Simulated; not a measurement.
# Ca10Hg6, PBE: a self-consistent calculation at fixed positions

Program: an electronic-structure code (development build), plane waves with its own PAW datasets. The cell is a slab in vacuum. It was generated, and needn't be a real material.

## Input

Lengths are in Å, energies in eV and positions fractional. Keys for the starting density, mixing and convergence are left out.

```yaml
crystal:
  lattice:
    - [9.379992, 0.0, 0.0]
    - [-3.58992, 7.38092, 0.0]
    - [0.0, 0.0, 16.837041]
  atoms:
    - { symbol: Ca, position: [0.824307, 0.594548, 0.091872] }
    - { symbol: Ca, position: [0.890927, 0.12767, 0.16469] }
    - { symbol: Ca, position: [0.14012, 0.390834, 0.380547] }
    - { symbol: Ca, position: [0.043789, 0.873128, 0.309235] }
    - { symbol: Ca, position: [0.511553, 0.073979, 0.186213] }
    - { symbol: Ca, position: [0.596577, 0.627672, 0.267783] }
    - { symbol: Ca, position: [0.335691, 0.351137, 0.044887] }
    - { symbol: Ca, position: [0.734134, 0.039344, 0.400502] }
    - { symbol: Ca, position: [0.446456, 0.21532, 0.388625] }
    - { symbol: Ca, position: [0.209724, 0.606347, 0.177545] }
    - { symbol: Hg, position: [0.630295, 0.784296, 0.069965] }
    - { symbol: Hg, position: [0.863501, 0.436916, 0.292935] }
    - { symbol: Hg, position: [0.123279, 0.952783, 0.125191] }
    - { symbol: Hg, position: [0.031222, 0.401346, 0.020475] }
    - { symbol: Hg, position: [0.233275, 0.277864, 0.230804] }
    - { symbol: Hg, position: [0.348772, 0.813578, 0.331277] }
kpoints:
  mp_grid: { grid: [2, 3, 1], shift: [0.5, 0.5, 0.0] }
magnetization:
  spin_polarized: false
scf:
  occupations: { method: fermi_dirac }
  lower_state_search: "off"
hamiltonian:
  pseudopotentials: { kind: paw }
  xc: pbe
basis:
  ecutwfc: 420
```

## Result

- Free energy: -101050.1943 eV per cell, -6315.6371 eV per atom (its zero depends on the PAW datasets)
- Energy extrapolated to zero smearing: -101049.9267 eV per cell
- Valence electrons: 220
- k-points at the start of the run: 3
- Spin: not polarised

Electrons near each atom are the smooth valence density's integral over a sphere (radii in Å: Ca 1.40, Hg 1.40). The spheres may overlap, only waves up to 11 Å⁻¹ are summed, and the values aren't ionic charges.

| Atom | Electrons |
|---|---|
| Ca 1 | 8.37 |
| Ca 2 | 8.39 |
| Ca 3 | 8.37 |
| Ca 4 | 8.35 |
| Ca 5 | 8.33 |
| Ca 6 | 8.32 |
| Ca 7 | 8.33 |
| Ca 8 | 8.31 |
| Ca 9 | 8.34 |
| Ca 10 | 8.43 |
| Hg 11 | 18.55 |
| Hg 12 | 18.55 |
| Hg 13 | 18.60 |
| Hg 14 | 18.55 |
| Hg 15 | 18.67 |
| Hg 16 | 18.62 |

Long-wave Fourier components of the smooth valence density, as its integral over the cell times exp(-iG·r), in electrons:

| h k l | d, Å | Re | Im |
|---|---|---|---|
| 0 0 1 | 16.837 | 42.3 | -152 |
| 1 0 0 | 8.435 | 19.7 | -23.1 |
| 0 0 2 | 8.418 | -29.7 | -16.8 |
| 1 0 1 | 7.542 | -1.66 | -9.76 |
| 1 0 -1 | 7.542 | 39.3 | 9.93 |
| 0 1 0 | 7.381 | -8.13 | -5.94 |
| 1 -1 0 | 7.380 | -3.94 | 18.5 |
| 0 1 1 | 6.760 | -12.5 | 4.21 |
| 0 1 -1 | 6.760 | -8.74 | 5.97 |
| 1 -1 1 | 6.759 | 22.4 | 15.2 |
| 1 -1 -1 | 6.759 | 18.9 | 8.05 |
| 1 0 2 | 5.959 | 2.76 | 2.98 |
| 1 0 -2 | 5.959 | 0.40 | 28.5 |
| 0 0 3 | 5.612 | 34.0 | -26.0 |

This state isn't known to be the ground state.
